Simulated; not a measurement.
# Sr2Ti, RPBE with spin-orbit coupling: a self-consistent calculation at fixed positions

Program: an electronic-structure code (development build), plane waves with its own PAW datasets. The cell is a known structure type with other elements put in, at an estimated volume. It was generated, and needn't be a real material.

## Input

Lengths are in Å, energies in eV and positions fractional. Keys for the starting density, mixing and convergence are left out.

```yaml
crystal:
  lattice:
    - [3.81405093, 0.0, 0.0]
    - [-1.90702547, 3.30306698, 0.0]
    - [0.0, 0.0, 6.44776706]
  atoms:
    - { symbol: Sr, position: [0.3333, 0.6667, 0.25] }
    - { symbol: Sr, position: [0.6667, 0.3333, 0.75] }
    - { symbol: Ti, position: [0.0, 0.0, 0.0], spin: 1, spin_axis: [1.0, 0.0, 0.0] }
kpoints:
  mp_grid: { grid: [5, 5, 3], shift: [0.0, 0.0, 0.0] }
magnetization:
  noncollinear: true
  spin_orbit: true
scf:
  occupations: { method: fermi_dirac }
hamiltonian:
  pseudopotentials: { kind: paw_fr }
  xc: rpbe
basis:
  ecutwfc: 420
```

## Result

- Free energy: -9602.3242 eV per cell, -3200.7747 eV per atom (its zero depends on the PAW datasets)
- Energy extrapolated to zero smearing: -9602.2484 eV per cell
- Valence electrons: 32
- k-points at the start of the run: 38
- Spin: spinor wavefunctions
- Total spin moment of the cell: about (1.7, 0.0, 0.0) μB

Electrons near each atom are the smooth valence density's integral over a sphere (radii in Å: Sr 1.40, Ti 1.40). The spheres may overlap, only waves up to 11 Å⁻¹ are summed, and the values aren't ionic charges. The spin moments are the program's own, under a smooth weight round each atom that overlaps its neighbours', so an atom can show some of a neighbour's spin and they needn't add up to the total.

| Atom | Electrons | Spin moment (x, y, z), μB |
|---|---|---|
| Sr 1 | 8.33 | 0.10, 0.00, 0.00 |
| Sr 2 | 8.33 | 0.10, 0.00, 0.00 |
| Ti 3 | 11.11 | 1.13, 0.00, 0.00 |

Long-wave Fourier components of the smooth valence density, as its integral over the cell times exp(-iG·r), in electrons:

| h k l | d, Å | Re | Im |
|---|---|---|---|
| 0 0 1 | 6.448 | 10.7 | 0.00 |
| 0 1 0 | 3.303 | 2.78 | 0.00 |
| 1 -1 0 | 3.303 | 2.77 | 0.00 |
| 1 0 0 | 3.303 | 2.78 | 0.00 |
| 0 0 2 | 3.224 | -2.29 | 0.00 |
| 0 1 1 | 2.940 | 14.9 | 0.00 |
| 0 1 -1 | 2.940 | -0.62 | 0.00 |
| 1 -1 1 | 2.940 | 14.9 | 0.00 |
| 1 -1 -1 | 2.940 | -0.62 | 0.00 |
| 1 0 1 | 2.940 | -0.62 | 0.00 |
| 1 0 -1 | 2.940 | 14.9 | 0.00 |
| 0 1 2 | 2.307 | 8.73 | 0.00 |
| 0 1 -2 | 2.307 | 9.06 | 0.00 |
| 1 -1 2 | 2.307 | 8.73 | 0.00 |

This state isn't known to be the ground state.
